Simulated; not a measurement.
# GdH2Br4I, PBE +U: a self-consistent calculation at fixed positions

Program: an electronic-structure code (development build), plane waves with its own PAW datasets. The cell is a known structure type with other elements put in, then strained and with its atoms displaced. It was generated, and needn't be a real material.

## Input

Lengths are in Å, energies in eV and positions fractional. Keys for the starting density, mixing and convergence are left out.

```yaml
crystal:
  lattice:
    - [4.289148, 0.019226, -0.009376]
    - [0.019226, 4.264964, 0.048295]
    - [-0.022875, 0.11783, 10.509784]
  atoms:
    - { symbol: Gd, position: [0.006224, 0.017605, 0.001445], spin: 5.07 }
    - { symbol: H, position: [0.500919, 0.49437, 0.742824], spin: 0.6 }
    - { symbol: H, position: [0.498714, 0.497163, 0.261791], spin: 0.6 }
    - { symbol: Br, position: [0.512116, 0.007687, 0.85651], spin: 0.6 }
    - { symbol: Br, position: [0.001635, 0.49816, 0.849437], spin: 0.6 }
    - { symbol: Br, position: [0.506973, 0.013192, 0.142002], spin: 0.6 }
    - { symbol: Br, position: [0.004231, 0.48939, 0.143071], spin: 0.6 }
    - { symbol: I, position: [0.993768, 0.993227, 0.501071], spin: 0.6 }
kpoints:
  mp_grid: { grid: [4, 4, 2], shift: [0.0, 0.0, 0.5] }
magnetization:
  spin_polarized: true
scf:
  occupations: { method: fermi_dirac }
  lower_state_search: "off"
hamiltonian:
  pseudopotentials: { kind: paw }
  xc: pbe
  hubbard:
    projectors: all-electron-ortho-atomic
    sites: [{ species: Gd, l: f, u_eff: 5.07 }]
basis:
  ecutwfc: 420
```

## Result

- Free energy: -28007.1611 eV per cell, -3500.8951 eV per atom (its zero depends on the PAW datasets)
- Valence electrons: 65
- Spin: collinear
- Total spin moment of the cell: about 8.0 μB

Electrons near each atom are the smooth valence density's integral over a sphere (radii in Å: Gd 1.40, H 0.66, Br 1.40, I 1.40). The spheres may overlap, only waves up to 11 Å⁻¹ are summed, and the values aren't ionic charges. The spin moments are the program's own, from other spheres that don't overlap.

| Atom | Electrons | Spin moment, μB |
|---|---|---|
| Gd 1 | 16.23 | 6.91 |
| H 2 | 0.41 | 0.37 |
| H 3 | 0.42 | 0.47 |
| Br 4 | 6.28 | -0.04 |
| Br 5 | 6.26 | -0.04 |
| Br 6 | 6.30 | -0.04 |
| Br 7 | 6.31 | -0.03 |
| I 8 | 14.91 | 0.08 |

Eigenvalues of the Hubbard occupation matrices (spin up; spin down):

- Gd 1 4f: 1.00 1.00 1.00 1.00 1.00 1.00 1.00; 0.01 0.01 0.01 0.01 0.01 0.01 0.04

Long-wave Fourier components of the smooth valence density, as its integral over the cell times exp(-iG·r), in electrons:

| h k l | d, Å | Re | Im |
|---|---|---|---|
| 0 0 1 | 10.508 | 16.6 | 0.17 |
| 0 0 2 | 5.254 | 21.9 | -0.57 |
| 1 0 0 | 4.289 | 24.7 | 0.36 |
| 0 1 0 | 4.264 | 24.6 | -1.91 |
| 0 1 1 | 3.982 | 0.29 | -2.61 |
| 1 0 -1 | 3.977 | 0.50 | -0.84 |
| 1 0 1 | 3.965 | 0.14 | -0.68 |
| 0 1 -1 | 3.920 | 0.86 | -2.36 |
| 0 0 3 | 3.503 | -12.6 | -0.68 |
| 0 1 2 | 3.348 | 23.5 | -0.92 |
| 1 0 -2 | 3.330 | 23.3 | 0.39 |
| 1 0 2 | 3.315 | 22.9 | -0.53 |
| 0 1 -2 | 3.275 | 23.8 | -0.30 |
| 1 1 0 | 3.038 | 9.92 | -0.10 |

This state isn't known to be the ground state.
